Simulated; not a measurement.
# ZnMg, a composed functional: a self-consistent calculation at fixed positions

Program: an electronic-structure code (development build), plane waves with its own PAW datasets. The cell is a known structure type with other elements put in, at an estimated volume. It was generated, and needn't be a real material.

## Input

Lengths are in Å, energies in eV and positions fractional. Keys for the starting density, mixing and convergence are left out.

```yaml
crystal:
  lattice:
    - [3.367229, 0.0, 0.0]
    - [0.0, 3.367229, 0.0]
    - [0.0, 0.0, 3.367229]
  atoms:
    - { symbol: Zn, position: [0.5, 0.5, 0.5] }
    - { symbol: Mg, position: [0.0, 0.0, 0.0] }
kpoints:
  mp_grid: { grid: [5, 5, 5], shift: [0.5, 0.5, 0.5] }
magnetization:
  spin_polarized: false
scf:
  occupations: { method: fermi_dirac }
  lower_state_search: "off"
hamiltonian:
  pseudopotentials: { kind: paw }
  xc: { exchange: { pbe: 0.2, b88: 0.8 }, correlation: lyp }
basis:
  ecutwfc: 420
```

## Result

- Free energy: -5253.1296 eV per cell, -2626.5648 eV per atom (its zero depends on the PAW datasets)
- Energy extrapolated to zero smearing: -5253.1125 eV per cell
- Valence electrons: 22
- k-points at the start of the run: 10
- Spin: not polarised

Electrons near each atom are the smooth valence density's integral over a sphere (radii in Å: Zn 1.40, Mg 1.40). The spheres may overlap, only waves up to 11 Å⁻¹ are summed, and the values aren't ionic charges.

| Atom | Electrons |
|---|---|
| Zn 1 | 11.17 |
| Mg 2 | 8.89 |

Long-wave Fourier components of the smooth valence density, as its integral over the cell times exp(-iG·r), in electrons:

| h k l | d, Å | Re | Im |
|---|---|---|---|
| 0 0 1 | 3.367 | -1.55 | 0.00 |
| 0 1 0 | 3.367 | -1.55 | 0.00 |
| 1 0 0 | 3.367 | -1.55 | 0.00 |
| 0 1 1 | 2.381 | 13.6 | 0.00 |
| 0 1 -1 | 2.381 | 13.6 | 0.00 |
| 1 0 1 | 2.381 | 13.6 | 0.00 |
| 1 0 -1 | 2.381 | 13.6 | 0.00 |
| 1 1 0 | 2.381 | 13.6 | 0.00 |
| 1 -1 0 | 2.381 | 13.6 | 0.00 |
| 1 1 1 | 1.944 | -0.52 | 0.00 |
| 1 1 -1 | 1.944 | -0.52 | 0.00 |
| 1 -1 1 | 1.944 | -0.52 | 0.00 |
| 1 -1 -1 | 1.944 | -0.52 | 0.00 |
| 0 0 2 | 1.684 | 10.6 | 0.00 |

This state isn't known to be the ground state.
